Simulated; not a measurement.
# Be15, PBEsol: a self-consistent calculation at fixed positions

Program: an electronic-structure code (development build), plane waves with its own PAW datasets. The cell is a known structure type with other elements put in, at an estimated volume, with no exact symmetry. It was generated, and needn't be a real material.

## Input

Lengths are in Å, energies in eV and positions fractional. Keys for the starting density, mixing and convergence are left out.

```yaml
crystal:
  lattice:
    - [4.21711897, -0.00689659, 0.00401]
    - [-1.92361102, 7.13124227, 0.00342026]
    - [-0.7555585, -0.15201042, 4.12408104]
  atoms:
    - { symbol: Be, position: [0.734192, 0.365255, 0.180586] }
    - { symbol: Be, position: [0.240516, 0.623418, 0.787648] }
    - { symbol: Be, position: [0.034879, 0.008935, 0.996694] }
    - { symbol: Be, position: [0.916971, 0.118505, 0.47874] }
    - { symbol: Be, position: [0.111624, 0.877015, 0.512906] }
    - { symbol: Be, position: [0.837206, 0.406918, 0.678969] }
    - { symbol: Be, position: [0.138485, 0.584287, 0.298748] }
    - { symbol: Be, position: [0.156066, 0.311313, 0.040948] }
    - { symbol: Be, position: [0.840461, 0.667039, 0.964138] }
    - { symbol: Be, position: [0.526444, 0.131442, 0.828091] }
    - { symbol: Be, position: [0.456863, 0.870356, 0.134137] }
    - { symbol: Be, position: [0.428437, 0.119518, 0.349487] }
    - { symbol: Be, position: [0.581729, 0.866435, 0.675147] }
    - { symbol: Be, position: [0.306706, 0.377605, 0.569726] }
    - { symbol: Be, position: [0.692446, 0.640849, 0.426064] }
kpoints:
  mp_grid: { grid: [5, 3, 5], shift: [0.5, 0.0, 0.0] }
magnetization:
  spin_polarized: false
scf:
  occupations: { method: methfessel_paxton, width: 0.1177 }
  lower_state_search: "off"
hamiltonian:
  pseudopotentials: { kind: paw }
  xc: pbesol
basis:
  ecutwfc: 420
```

## Result

- Free energy: -1352.1083 eV per cell, -90.1406 eV per atom (its zero depends on the PAW datasets)
- Energy extrapolated to zero smearing: -1352.1085 eV per cell
- Valence electrons: 30
- k-points at the start of the run: 38
- Spin: not polarised

Electrons near each atom are the smooth valence density's integral over a sphere (radii in Å: Be 1.31). The spheres may overlap, only waves up to 11 Å⁻¹ are summed, and the values aren't ionic charges.

| Atom | Electrons |
|---|---|
| Be 1 | 2.36 |
| Be 2 | 2.43 |
| Be 3 | 2.23 |
| Be 4 | 2.21 |
| Be 5 | 2.28 |
| Be 6 | 2.50 |
| Be 7 | 2.56 |
| Be 8 | 2.23 |
| Be 9 | 2.28 |
| Be 10 | 2.26 |
| Be 11 | 2.19 |
| Be 12 | 2.62 |
| Be 13 | 2.51 |
| Be 14 | 2.34 |
| Be 15 | 2.30 |

Long-wave Fourier components of the smooth valence density, as its integral over the cell times exp(-iG·r), in electrons:

| h k l | d, Å | Re | Im |
|---|---|---|---|
| 0 1 0 | 7.123 | -0.17 | -0.09 |
| 0 0 1 | 4.125 | -0.93 | 0.16 |
| 1 0 0 | 4.002 | 0.48 | -0.36 |
| 1 -1 0 | 3.964 | -1.41 | -0.39 |
| 0 1 -1 | 3.627 | 0.48 | -0.05 |
| 0 2 0 | 3.562 | 0.36 | -0.22 |
| 0 1 1 | 3.515 | -0.21 | -0.05 |
| 1 0 -1 | 3.176 | 0.56 | 0.16 |
| 1 1 0 | 3.151 | -1.27 | -0.32 |
| 1 -1 -1 | 3.119 | 0.49 | -0.08 |
| 1 -2 0 | 3.098 | 0.64 | -0.03 |
| 0 2 -1 | 2.746 | 0.10 | 0.03 |
| 1 1 -1 | 2.723 | 0.05 | -0.25 |
| 1 -1 1 | 2.654 | -0.91 | -0.12 |

This state isn't known to be the ground state.
